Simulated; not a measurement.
# KSe2In, Hartree-Fock: a self-consistent calculation at fixed positions

Program: an electronic-structure code (development build), plane waves with its own PAW datasets. The cell is a known structure type with other elements put in, at an estimated volume. It was generated, and needn't be a real material.

## Input

Lengths are in Å, energies in eV and positions fractional. Keys for the starting density, mixing and convergence are left out.

```yaml
crystal:
  lattice:
    - [4.202447, 0.0, 0.0]
    - [-2.101223, 3.639433, 0.0]
    - [-2.101223, 1.213144, 7.367327]
  atoms:
    - { symbol: K, position: [0.5, 0.5, 0.5] }
    - { symbol: Se, position: [0.26, 0.74, 0.78] }
    - { symbol: Se, position: [0.74, 0.26, 0.22] }
    - { symbol: In, position: [0.0, 0.0, 0.0] }
kpoints:
  mp_grid: { grid: [3, 3, 2], shift: [0, 0, 0] }
magnetization:
  spin_polarized: false
scf:
  occupations: { method: cold, width: 0.0989 }
hamiltonian:
  pseudopotentials: { kind: paw }
  xc: hf
basis:
  ecutwfc: 420
```

## Result

The hybrid ran on the mesh above. Its free energy and density were then corrected to a 5×5×3 mesh, by adding the change that a PBE run showed between the two meshes.

- Free energy: -17924.6204 eV per cell, -4481.1551 eV per atom (its zero depends on the PAW datasets)
- Valence electrons: 54
- k-points at the start of the run: 8
- Spin: not polarised

Electrons near each atom are the smooth valence density's integral over a sphere (radii in Å: K 1.40, Se 1.40, In 1.40). The spheres may overlap, only waves up to 11 Å⁻¹ are summed, and the values aren't ionic charges.

| Atom | Electrons |
|---|---|
| K 1 | 7.87 |
| Se 2 | 15.05 |
| Se 3 | 15.05 |
| In 4 | 10.95 |

Long-wave Fourier components of the smooth valence density, as the integral over the cell of the density times exp(-iG·r), in electrons:

| h k l | d, Å | Re | Im |
|---|---|---|---|
| 0 0 1 | 7.367 | 9.21 | 0.00 |
| 0 0 2 | 3.684 | -8.35 | 0.00 |
| 0 1 0 | 3.591 | 1.16 | 0.00 |
| 1 0 0 | 3.591 | 1.16 | 0.00 |
| 1 -1 -1 | 3.591 | 1.16 | 0.00 |
| 0 1 1 | 3.457 | -9.73 | 0.00 |
| 1 0 -1 | 3.457 | -9.73 | 0.00 |
| 1 -1 0 | 3.457 | -9.73 | 0.00 |
| 1 0 1 | 3.039 | 34.0 | 0.00 |
| 1 -1 -2 | 3.039 | 34.0 | 0.00 |
| 0 1 -1 | 3.039 | 34.0 | 0.00 |
| 1 0 -2 | 2.810 | -4.16 | 0.00 |
| 0 1 2 | 2.810 | -4.16 | 0.00 |
| 1 -1 1 | 2.810 | -4.16 | 0.00 |

This state isn't known to be the ground state.
